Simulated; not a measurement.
# Ni2Th, PBE: a self-consistent calculation at fixed positions

Program: an electronic-structure code (development build), plane waves with its own PAW datasets. The cell is strained, with displaced atoms. It was generated, and needn't be a real material.

## Input

Lengths are in Å, energies in eV and positions fractional. Keys for the starting density, mixing and convergence are left out.

```yaml
crystal:
  lattice:
    - [1.987559, 3.413289, 0.016992]
    - [-2.010693, 3.426646, 0.009474]
    - [0.00729, 0.014816, 3.845565]
  atoms:
    - { symbol: Ni, position: [0.330995, 0.347118, 0.495642] }
    - { symbol: Ni, position: [0.662662, 0.666135, 0.48412] }
    - { symbol: Th, position: [0.987775, 0.00575, 0.006874] }
kpoints:
  mp_grid: { grid: [5, 5, 5], shift: [0.0, 0.0, 0.0] }
magnetization:
  spin_polarized: false
scf:
  occupations: { method: fermi_dirac }
  lower_state_search: "off"
hamiltonian:
  pseudopotentials: { kind: paw }
  xc: pbe
basis:
  ecutwfc: 420
```

## Result

- Free energy: -24914.2909 eV per cell, -8304.7636 eV per atom (its zero depends on the PAW datasets)
- Energy extrapolated to zero smearing: -24914.2255 eV per cell
- Valence electrons: 48
- k-points at the start of the run: 63
- Spin: not polarised

Electrons near each atom are the smooth valence density's integral over a sphere (radii in Å: Ni 1.38, Th 1.40). The spheres may overlap, only waves up to 11 Å⁻¹ are summed, and the values aren't ionic charges.

| Atom | Electrons |
|---|---|
| Ni 1 | 17.98 |
| Ni 2 | 17.98 |
| Th 3 | 8.60 |

Long-wave Fourier components of the smooth valence density, as the integral over the cell of the density times exp(-iG·r), in electrons:

| h k l | d, Å | Re | Im |
|---|---|---|---|
| 0 0 1 | 3.845 | -24.3 | -2.19 |
| 0 1 0 | 3.462 | -10.7 | 0.47 |
| 1 0 0 | 3.442 | -9.70 | 0.09 |
| 1 1 0 | 3.420 | -8.29 | 0.49 |
| 1 0 1 | 2.574 | 16.0 | 1.21 |
| 0 1 1 | 2.574 | 16.9 | 0.11 |
| 0 1 -1 | 2.572 | 15.3 | -1.32 |
| 1 1 1 | 2.565 | 13.2 | 0.44 |
| 1 0 -1 | 2.555 | 14.3 | -0.21 |
| 1 1 -1 | 2.546 | 14.6 | -0.82 |
| 1 -1 0 | 1.999 | 21.8 | 1.39 |
| 1 2 0 | 1.986 | 21.6 | -1.31 |
| 2 1 0 | 1.975 | 21.6 | 0.07 |
| 0 0 2 | 1.923 | 20.7 | 2.49 |

This state isn't known to be the ground state. Spin polarisation was switched off, and a magnetic state may lie much lower.
